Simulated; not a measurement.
# Ca2Sb2Cu2, r2SCAN: a self-consistent calculation at fixed positions

Program: an electronic-structure code (development build), plane waves with its own PAW datasets. The cell is strained, with displaced atoms. It was generated, and needn't be a real material.

## Input

Lengths are in Å, energies in eV and positions fractional. Keys for the starting density, mixing and convergence are left out.

```yaml
crystal:
  lattice:
    - [4.51491, 0.001117, 0.011532]
    - [-2.256488, 3.901805, -0.006326]
    - [0.021106, -0.001184, 8.18541]
  atoms:
    - { symbol: Ca, position: [0.975823, 0.04958, 0.992777] }
    - { symbol: Ca, position: [0.045871, 0.994819, 0.485243] }
    - { symbol: Sb, position: [0.280682, 0.709942, 0.732129] }
    - { symbol: Sb, position: [0.615528, 0.333062, 0.219586] }
    - { symbol: Cu, position: [0.31852, 0.618933, 0.227431] }
    - { symbol: Cu, position: [0.651811, 0.30992, 0.729332] }
kpoints:
  mp_grid: { grid: [5, 5, 3], shift: [0.0, 0.0, 0.0] }
magnetization:
  spin_polarized: false
scf:
  occupations: { method: fermi_dirac }
  lower_state_search: "off"
hamiltonian:
  pseudopotentials: { kind: paw }
  xc: r2scan
basis:
  ecutwfc: 500
```

## Result

- Free energy: -29907.6166 eV per cell, -4984.6028 eV per atom (its zero depends on the PAW datasets)
- Energy extrapolated to zero smearing: -29907.6070 eV per cell
- Valence electrons: 88
- k-points at the start of the run: 38
- Spin: not polarised

Electrons near each atom are the smooth valence density's integral over a sphere (radii in Å: Ca 1.40, Sb 1.40, Cu 1.40). The spheres may overlap, only waves up to 11 Å⁻¹ are summed, and the values aren't ionic charges.

| Atom | Electrons |
|---|---|
| Ca 1 | 8.40 |
| Ca 2 | 8.42 |
| Sb 3 | 13.38 |
| Sb 4 | 13.36 |
| Cu 5 | 18.65 |
| Cu 6 | 18.63 |

Long-wave Fourier components of the smooth valence density, as the integral over the cell of the density times exp(-iG·r), in electrons:

| h k l | d, Å | Re | Im |
|---|---|---|---|
| 0 0 1 | 8.185 | 1.33 | -0.21 |
| 0 0 2 | 4.093 | -38.8 | -13.5 |
| 1 0 0 | 3.909 | -13.1 | -5.88 |
| 1 -1 0 | 3.907 | -13.4 | -3.26 |
| 0 1 0 | 3.902 | -12.7 | -4.80 |
| 1 0 1 | 3.533 | -11.1 | 4.25 |
| 1 -1 1 | 3.532 | 14.0 | -4.79 |
| 0 1 -1 | 3.523 | -8.41 | -9.33 |
| 0 1 1 | 3.522 | 4.73 | 6.25 |
| 1 0 -1 | 3.522 | 9.59 | -1.24 |
| 1 -1 -1 | 3.520 | -12.5 | 17.2 |
| 1 0 2 | 2.833 | 31.1 | 11.3 |
| 1 -1 2 | 2.833 | 28.9 | 10.3 |
| 0 1 -2 | 2.825 | 32.7 | -6.81 |

This state isn't known to be the ground state.
